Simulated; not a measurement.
# Te10, PBE: a self-consistent calculation at fixed positions

Program: an electronic-structure code (development build), plane waves with its own PAW datasets. The cell is a slab in vacuum. It was generated, and needn't be a real material.

## Input

Lengths are in Å, energies in eV and positions fractional. Keys for the starting density, mixing and convergence are left out.

```yaml
crystal:
  lattice:
    - [3.912507, 0.0, 0.0]
    - [0.294812, -6.055356, 0.0]
    - [0.0, 0.0, 23.843273]
  atoms:
    - { symbol: Te, position: [0.748762, 0.247405, 0.116359] }
    - { symbol: Te, position: [0.246825, 0.27058, 0.255885] }
    - { symbol: Te, position: [0.760483, 0.272162, 0.395394] }
    - { symbol: Te, position: [0.241904, 0.303201, 0.529468] }
    - { symbol: Te, position: [0.747693, 0.303442, 0.667644] }
    - { symbol: Te, position: [0.746904, 0.754199, 0.027707] }
    - { symbol: Te, position: [0.265315, 0.76944, 0.162095] }
    - { symbol: Te, position: [0.735816, 0.766101, 0.298186] }
    - { symbol: Te, position: [0.233979, 0.791481, 0.441621] }
    - { symbol: Te, position: [0.747811, 0.798677, 0.57919] }
kpoints:
  mp_grid: { grid: [5, 3, 1], shift: [0.0, 0.0, 0.0] }
magnetization:
  spin_polarized: false
scf:
  occupations: { method: fermi_dirac, width: 0.1319 }
  lower_state_search: "off"
hamiltonian:
  pseudopotentials: { kind: paw }
  xc: pbe
basis:
  ecutwfc: 420
```

## Result

- Free energy: -69791.6146 eV per cell, -6979.1615 eV per atom (its zero depends on the PAW datasets)
- Energy extrapolated to zero smearing: -69791.1962 eV per cell
- Valence electrons: 160
- k-points at the start of the run: 8
- Spin: not polarised

Electrons near each atom are the smooth valence density's integral over a sphere (radii in Å: Te 1.40). The spheres may overlap, only waves up to 11 Å⁻¹ are summed, and the values aren't ionic charges.

| Atom | Electrons |
|---|---|
| Te 1 | 13.74 |
| Te 2 | 13.76 |
| Te 3 | 13.76 |
| Te 4 | 13.75 |
| Te 5 | 13.78 |
| Te 6 | 13.79 |
| Te 7 | 13.75 |
| Te 8 | 13.76 |
| Te 9 | 13.76 |
| Te 10 | 13.74 |

Long-wave Fourier components of the smooth valence density, as its integral over the cell times exp(-iG·r), in electrons:

| h k l | d, Å | Re | Im |
|---|---|---|---|
| 0 0 1 | 23.843 | -34.2 | -48.8 |
| 0 0 2 | 11.922 | 11.4 | -30.8 |
| 0 0 3 | 7.948 | 2.90 | -1.39 |
| 0 1 0 | 6.055 | -1.38 | 0.49 |
| 0 0 4 | 5.961 | -5.18 | -4.94 |
| 0 1 1 | 5.869 | 10.3 | 8.70 |
| 0 1 -1 | 5.869 | -5.73 | 16.8 |
| 0 1 2 | 5.399 | -1.35 | 16.4 |
| 0 1 -2 | 5.399 | 6.63 | 13.7 |
| 0 1 3 | 4.817 | -8.29 | 0.28 |
| 0 1 -3 | 4.817 | 1.03 | 2.09 |
| 0 0 5 | 4.769 | -1.51 | -8.26 |
| 0 1 4 | 4.248 | 9.33 | 8.31 |
| 0 1 -4 | 4.248 | -14.5 | 11.9 |

This state isn't known to be the ground state.
